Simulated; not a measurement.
# Co2BeTe2S2, PBE: a self-consistent calculation at fixed positions

Program: an electronic-structure code (development build), plane waves with its own PAW datasets. The cell is a known structure type with other elements put in, at an estimated volume. It was generated, and needn't be a real material.

## Input

Lengths are in Å, energies in eV and positions fractional. Keys for the starting density, mixing and convergence are left out.

```yaml
crystal:
  lattice:
    - [1.875869, 3.249096, 0.0]
    - [-1.875869, 3.249096, 0.0]
    - [0.0, -2.166064, 11.835675]
  atoms:
    - { symbol: Co, position: [0.58139, 0.58139, 0.74417] }
    - { symbol: Co, position: [0.41861, 0.41861, 0.25583] }
    - { symbol: Be, position: [0.0, 0.0, 0.0] }
    - { symbol: Te, position: [0.87066, 0.87066, 0.61198] }
    - { symbol: Te, position: [0.12934, 0.12934, 0.38802] }
    - { symbol: S, position: [0.29134, 0.29134, 0.87402] }
    - { symbol: S, position: [0.70866, 0.70866, 0.12598] }
kpoints:
  mp_grid: { grid: [6, 6, 2], shift: [0.5, 0.5, 0.0] }
magnetization:
  spin_polarized: false
scf:
  occupations: { method: fermi_dirac }
  lower_state_search: "off"
hamiltonian:
  pseudopotentials: { kind: paw }
  xc: pbe
basis:
  ecutwfc: 420
```

## Result

- Free energy: -26108.3496 eV per cell, -3729.7642 eV per atom (its zero depends on the PAW datasets)
- Energy extrapolated to zero smearing: -26108.2690 eV per cell
- Valence electrons: 80
- k-points at the start of the run: 24
- Spin: not polarised

Electrons near each atom are the smooth valence density's integral over a sphere (radii in Å: Co 1.39, Be 1.31, Te 1.40, S 1.32). The spheres may overlap, only waves up to 11 Å⁻¹ are summed, and the values aren't ionic charges.

| Atom | Electrons |
|---|---|
| Co 1 | 16.32 |
| Co 2 | 16.32 |
| Be 3 | 1.15 |
| Te 4 | 14.03 |
| Te 5 | 14.03 |
| S 6 | 5.17 |
| S 7 | 5.17 |

Long-wave Fourier components of the smooth valence density, as its integral over the cell times exp(-iG·r), in electrons:

| h k l | d, Å | Re | Im |
|---|---|---|---|
| 0 0 1 | 11.836 | -14.8 | 0.00 |
| 0 0 2 | 5.918 | -25.4 | 0.00 |
| 0 0 3 | 3.945 | 10.4 | 0.00 |
| 0 1 0 | 3.236 | -10.1 | 0.00 |
| 1 0 0 | 3.236 | -10.1 | 0.00 |
| 1 1 -1 | 3.236 | -10.1 | 0.00 |
| 0 1 -1 | 3.196 | 7.92 | 0.00 |
| 1 0 -1 | 3.196 | 7.92 | 0.00 |
| 1 1 0 | 3.196 | 7.91 | 0.00 |
| 0 1 1 | 3.051 | -27.3 | 0.00 |
| 1 0 1 | 3.051 | -27.3 | 0.00 |
| 1 1 -2 | 3.051 | -27.3 | 0.00 |
| 0 0 4 | 2.959 | 2.45 | 0.00 |
| 0 1 -2 | 2.954 | 5.03 | 0.00 |

This state isn't known to be the ground state.
